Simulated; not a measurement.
# Se8Rh3S, r2SCAN: a self-consistent calculation at fixed positions

Program: an electronic-structure code (development build), plane waves with its own PAW datasets. The cell is a crystal's, with a point defect. It was generated, and needn't be a real material.

## Input

Lengths are in Å, energies in eV and positions fractional. Keys for the starting density, mixing and convergence are left out.

```yaml
crystal:
  lattice:
    - [4.355937, 2.515747, 3.46622]
    - [-4.3551, 2.516264, 3.464792]
    - [0.000866, -5.029489, 3.463684]
  atoms:
    - { symbol: Se, position: [0.89008, 0.123559, 0.624061] }
    - { symbol: Se, position: [0.62051, 0.883558, 0.119405] }
    - { symbol: Se, position: [0.112619, 0.62025, 0.892887] }
    - { symbol: Se, position: [0.112266, 0.884243, 0.373585] }
    - { symbol: Se, position: [0.375161, 0.10868, 0.888471] }
    - { symbol: Se, position: [0.887553, 0.377261, 0.11883] }
    - { symbol: Rh, position: [0.495219, 0.496314, 0.00231] }
    - { symbol: Rh, position: [0.998078, 0.500137, 0.50859] }
    - { symbol: Rh, position: [0.496765, 0.996414, 0.499383] }
    - { symbol: Se, position: [0.377763, 0.379129, 0.385779] }
    - { symbol: Se, position: [0.623303, 0.616001, 0.620886] }
    - { symbol: S, position: [0.128846, 0.186925, 0.177181] }
kpoints:
  mp_grid: { grid: [3, 3, 3], shift: [0.0, 0.0, 0.0] }
magnetization:
  spin_polarized: false
scf:
  occupations: { method: fermi_dirac }
  lower_state_search: "off"
hamiltonian:
  pseudopotentials: { kind: paw }
  xc: r2scan
basis:
  ecutwfc: 500
```

## Result

- Free energy: -63975.7382 eV per cell, -5331.3115 eV per atom (its zero depends on the PAW datasets)
- Energy extrapolated to zero smearing: -63975.6430 eV per cell
- Valence electrons: 185
- k-points at the start of the run: 14
- Spin: not polarised

Electrons near each atom are the smooth valence density's integral over a sphere (radii in Å: Se 1.40, Rh 1.40, S 1.32). The spheres may overlap, only waves up to 11 Å⁻¹ are summed, and the values aren't ionic charges.

| Atom | Electrons |
|---|---|
| Se 1 | 15.00 |
| Se 2 | 15.00 |
| Se 3 | 15.03 |
| Se 4 | 15.18 |
| Se 5 | 15.08 |
| Se 6 | 15.57 |
| Rh 7 | 16.31 |
| Rh 8 | 16.38 |
| Rh 9 | 16.30 |
| Se 10 | 15.27 |
| Se 11 | 15.10 |
| S 12 | 6.14 |

Long-wave Fourier components of the smooth valence density, as its integral over the cell times exp(-iG·r), in electrons:

| h k l | d, Å | Re | Im |
|---|---|---|---|
| 1 0 0 | 6.107 | -9.04 | -4.42 |
| 0 1 0 | 6.106 | -12.2 | -4.82 |
| 0 0 1 | 6.105 | -11.1 | -4.71 |
| 0 1 -1 | 4.356 | -8.44 | 1.65 |
| 1 0 -1 | 4.356 | -7.86 | -0.59 |
| 1 -1 0 | 4.356 | -8.98 | 1.29 |
| 1 1 0 | 4.281 | -16.0 | -5.28 |
| 1 0 1 | 4.280 | -14.9 | -3.95 |
| 0 1 1 | 4.279 | -14.4 | -3.32 |
| 1 1 -1 | 3.547 | -1.44 | -0.74 |
| 1 -1 1 | 3.546 | -0.21 | -2.21 |
| 1 -1 -1 | 3.545 | -3.00 | 3.50 |
| 1 1 1 | 3.465 | -1.79 | 1.09 |
| 2 0 0 | 3.054 | 41.0 | -1.34 |

This state isn't known to be the ground state.
